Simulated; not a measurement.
# Sm3Pd3Tl3, PBE: a self-consistent calculation at fixed positions

Program: an electronic-structure code (development build), plane waves with its own PAW datasets. The cell is disordered. It was generated, and needn't be a real material.

## Input

Lengths are in Å, energies in eV and positions fractional. Keys for the starting density, mixing and convergence are left out.

```yaml
crystal:
  lattice:
    - [6.806232, 0.165784, 0.380964]
    - [0.276641, 5.392961, -0.763375]
    - [0.087115, 1.44314, 6.004277]
  atoms:
    - { symbol: Sm, position: [0.993254, 0.112095, 0.702547] }
    - { symbol: Sm, position: [0.738859, 0.613738, 0.872492] }
    - { symbol: Sm, position: [0.475969, 0.211499, 0.591742] }
    - { symbol: Pd, position: [0.449141, 0.719532, 0.333032] }
    - { symbol: Tl, position: [0.1604, 0.506087, 0.153823] }
    - { symbol: Tl, position: [0.313624, 0.702656, 0.757437] }
    - { symbol: Tl, position: [0.497922, 0.155377, 0.089007] }
    - { symbol: Pd, position: [0.837845, 0.773961, 0.30665] }
    - { symbol: Pd, position: [0.828496, 0.267487, 0.267849] }
kpoints:
  mp_grid: { grid: [3, 4, 3], shift: [0.5, 0.0, 0.0] }
magnetization:
  spin_polarized: false
scf:
  occupations: { method: fermi_dirac }
  lower_state_search: "off"
hamiltonian:
  pseudopotentials: { kind: paw }
  xc: pbe
basis:
  ecutwfc: 420
```

## Result

- Free energy: -79971.8368 eV per cell, -8885.7596 eV per atom (its zero depends on the PAW datasets)
- Energy extrapolated to zero smearing: -79970.6245 eV per cell
- Valence electrons: 141
- k-points at the start of the run: 19
- Spin: not polarised

Electrons near each atom are the smooth valence density's integral over a sphere (radii in Å: Sm 1.40, Pd 1.40, Tl 1.40). The spheres may overlap, only waves up to 11 Å⁻¹ are summed, and the values aren't ionic charges.

| Atom | Electrons |
|---|---|
| Sm 1 | 13.72 |
| Sm 2 | 13.75 |
| Sm 3 | 13.78 |
| Pd 4 | 17.29 |
| Tl 5 | 11.45 |
| Tl 6 | 11.53 |
| Tl 7 | 11.45 |
| Pd 8 | 17.22 |
| Pd 9 | 17.33 |

Long-wave Fourier components of the smooth valence density, as its integral over the cell times exp(-iG·r), in electrons:

| h k l | d, Å | Re | Im |
|---|---|---|---|
| 1 0 0 | 6.788 | -9.75 | 15.5 |
| 0 0 1 | 6.133 | -5.28 | -19.4 |
| 0 1 0 | 5.419 | -6.85 | 4.76 |
| 1 0 1 | 4.713 | 18.9 | 0.10 |
| 1 0 -1 | 4.404 | -10.9 | 1.51 |
| 1 1 0 | 4.365 | 5.11 | -2.27 |
| 0 1 1 | 4.258 | -4.49 | 7.84 |
| 1 -1 0 | 4.116 | -4.06 | 8.05 |
| 0 1 -1 | 3.889 | -16.6 | -7.20 |
| 1 1 1 | 3.771 | -2.78 | 10.4 |
| 1 -1 -1 | 3.463 | -16.9 | -18.9 |
| 2 0 0 | 3.394 | 5.69 | 30.7 |
| 1 -1 1 | 3.374 | 6.79 | 7.79 |
| 1 1 -1 | 3.374 | -16.5 | -6.07 |

This state isn't known to be the ground state.
